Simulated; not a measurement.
# Ir2Cm, PBE: a self-consistent calculation at fixed positions

Program: an electronic-structure code (development build), plane waves with its own PAW datasets. The cell is a known structure type with other elements put in, at an estimated volume. It was generated, and needn't be a real material.

## Input

Lengths are in Å, energies in eV and positions fractional. Keys for the starting density, mixing and convergence are left out.

```yaml
crystal:
  lattice:
    - [0.0, 2.94978826, 2.94978826]
    - [2.94978826, 0.0, 2.94978826]
    - [2.94978826, 2.94978826, 0.0]
  atoms:
    - { symbol: Ir, position: [0.25, 0.25, 0.25] }
    - { symbol: Ir, position: [0.75, 0.75, 0.75] }
    - { symbol: Cm, position: [0.0, 0.0, 0.0] }
kpoints:
  mp_grid: { grid: [5, 5, 5], shift: [0.0, 0.0, 0.0] }
magnetization:
  spin_polarized: true
scf:
  occupations: { method: fermi_dirac, width: 0.0559 }
hamiltonian:
  pseudopotentials: { kind: paw }
  xc: pbe
basis:
  ecutwfc: 420
```

## Result

- Free energy: -40062.1087 eV per cell, -13354.0362 eV per atom (its zero depends on the PAW datasets)
- Energy extrapolated to zero smearing: -40062.0954 eV per cell
- Valence electrons: 52
- k-points at the start of the run: 10
- Spin: collinear
- Total spin moment of the cell: about 6.0 μB

Electrons near each atom are the smooth valence density's integral over a sphere (radii in Å: Ir 1.40, Cm 1.40). The spheres may overlap, only waves up to 11 Å⁻¹ are summed, and the values aren't ionic charges. The spin moments are the program's own, from other spheres that don't overlap.

| Atom | Electrons | Spin moment, μB |
|---|---|---|
| Ir 1 | 16.39 | -0.03 |
| Ir 2 | 16.39 | -0.03 |
| Cm 3 | 16.51 | 5.64 |

Long-wave Fourier components of the smooth valence density, as its integral over the cell times exp(-iG·r), in electrons:

| h k l | d, Å | Re | Im |
|---|---|---|---|
| 0 0 1 | 3.406 | 10.8 | 0.00 |
| 0 1 0 | 3.406 | 10.8 | 0.00 |
| 1 0 0 | 3.406 | 10.8 | 0.00 |
| 1 1 1 | 3.406 | 10.8 | 0.00 |
| 0 1 1 | 2.950 | -10.2 | 0.00 |
| 1 0 1 | 2.950 | -10.2 | 0.00 |
| 1 1 0 | 2.950 | -10.2 | 0.00 |
| 1 2 1 | 2.086 | 18.1 | 0.00 |
| 2 1 1 | 2.086 | 18.1 | 0.00 |
| 0 1 -1 | 2.086 | 18.1 | 0.00 |
| 1 0 -1 | 2.086 | 18.1 | 0.00 |
| 1 1 2 | 2.086 | 18.1 | 0.00 |
| 1 -1 0 | 2.086 | 18.1 | 0.00 |
| 0 1 2 | 1.779 | 4.04 | 0.00 |

This state isn't known to be the ground state. An open f shell has many self-consistent states, and a run often ends in a higher one.
